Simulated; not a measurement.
# C2Cl2O4Pb2, r2SCAN: a self-consistent calculation at fixed positions

Program: an electronic-structure code (development build), plane waves with its own PAW datasets. The cell matches entry 1532688 of the Crystallography Open Database, at 1.038 times its volume per atom.

## Input

Lengths are in Å, energies in eV and positions fractional. Keys for the starting density, mixing and convergence are left out.

```yaml
crystal:
  lattice:
    - [3.008128, 2.972837, 0.0]
    - [3.008128, -2.972837, 0.0]
    - [0.869978, 0.0, -9.500634]
  atoms:
    - { symbol: C, position: [0.633, 0.367, 0.5] }
    - { symbol: C, position: [0.367, 0.633, 0.5] }
    - { symbol: Cl, position: [0.273, 0.273, 0.8811] }
    - { symbol: Cl, position: [0.727, 0.727, 0.1189] }
    - { symbol: O, position: [0.788, 0.328, 0.6109] }
    - { symbol: O, position: [0.672, 0.212, 0.3891] }
    - { symbol: O, position: [0.212, 0.672, 0.3891] }
    - { symbol: O, position: [0.328, 0.788, 0.6109] }
    - { symbol: Pb, position: [0.7732, 0.7732, 0.777] }
    - { symbol: Pb, position: [0.2268, 0.2268, 0.223] }
kpoints:
  mp_grid: { grid: [4, 4, 2], shift: [0.0, 0.0, 0.0] }
magnetization:
  spin_polarized: false
scf:
  occupations: { method: fermi_dirac }
  lower_state_search: "off"
hamiltonian:
  pseudopotentials: { kind: paw }
  xc: r2scan
basis:
  ecutwfc: 500
```

## Result

- Free energy: -28789.2078 eV per cell, -2878.9208 eV per atom (its zero depends on the PAW datasets)
- Energy extrapolated to zero smearing: -28789.2078 eV per cell
- Valence electrons: 74
- k-points at the start of the run: 14
- Spin: not polarised

Electrons near each atom are the smooth valence density's integral over a sphere (radii in Å: C 1.06, Cl 1.28, O 0.95, Pb 1.40). The spheres may overlap, only waves up to 11 Å⁻¹ are summed, and the values aren't ionic charges.

| Atom | Electrons |
|---|---|
| C 1 | 5.35 |
| C 2 | 5.35 |
| Cl 3 | 6.20 |
| Cl 4 | 6.20 |
| O 5 | 5.93 |
| O 6 | 5.93 |
| O 7 | 5.93 |
| O 8 | 5.93 |
| Pb 9 | 11.70 |
| Pb 10 | 11.70 |

Long-wave Fourier components of the smooth valence density, as its integral over the cell times exp(-iG·r), in electrons:

| h k l | d, Å | Re | Im |
|---|---|---|---|
| 0 0 1 | 9.501 | -11.3 | 0.00 |
| 0 0 2 | 4.750 | -8.95 | 0.00 |
| 0 1 0 | 4.220 | -4.79 | 0.00 |
| 1 0 0 | 4.220 | -4.79 | 0.00 |
| 0 1 1 | 3.952 | -7.40 | 0.00 |
| 1 0 1 | 3.952 | -7.40 | 0.00 |
| 0 1 -1 | 3.768 | 16.6 | 0.00 |
| 1 0 -1 | 3.768 | 16.6 | 0.00 |
| 0 1 2 | 3.261 | -2.43 | 0.00 |
| 1 0 2 | 3.261 | -2.43 | 0.00 |
| 0 0 3 | 3.167 | -7.43 | 0.00 |
| 0 1 -2 | 3.059 | -8.25 | 0.00 |
| 1 0 -2 | 3.059 | -8.25 | 0.00 |
| 1 1 0 | 2.996 | -3.42 | 0.00 |

This state isn't known to be the ground state.
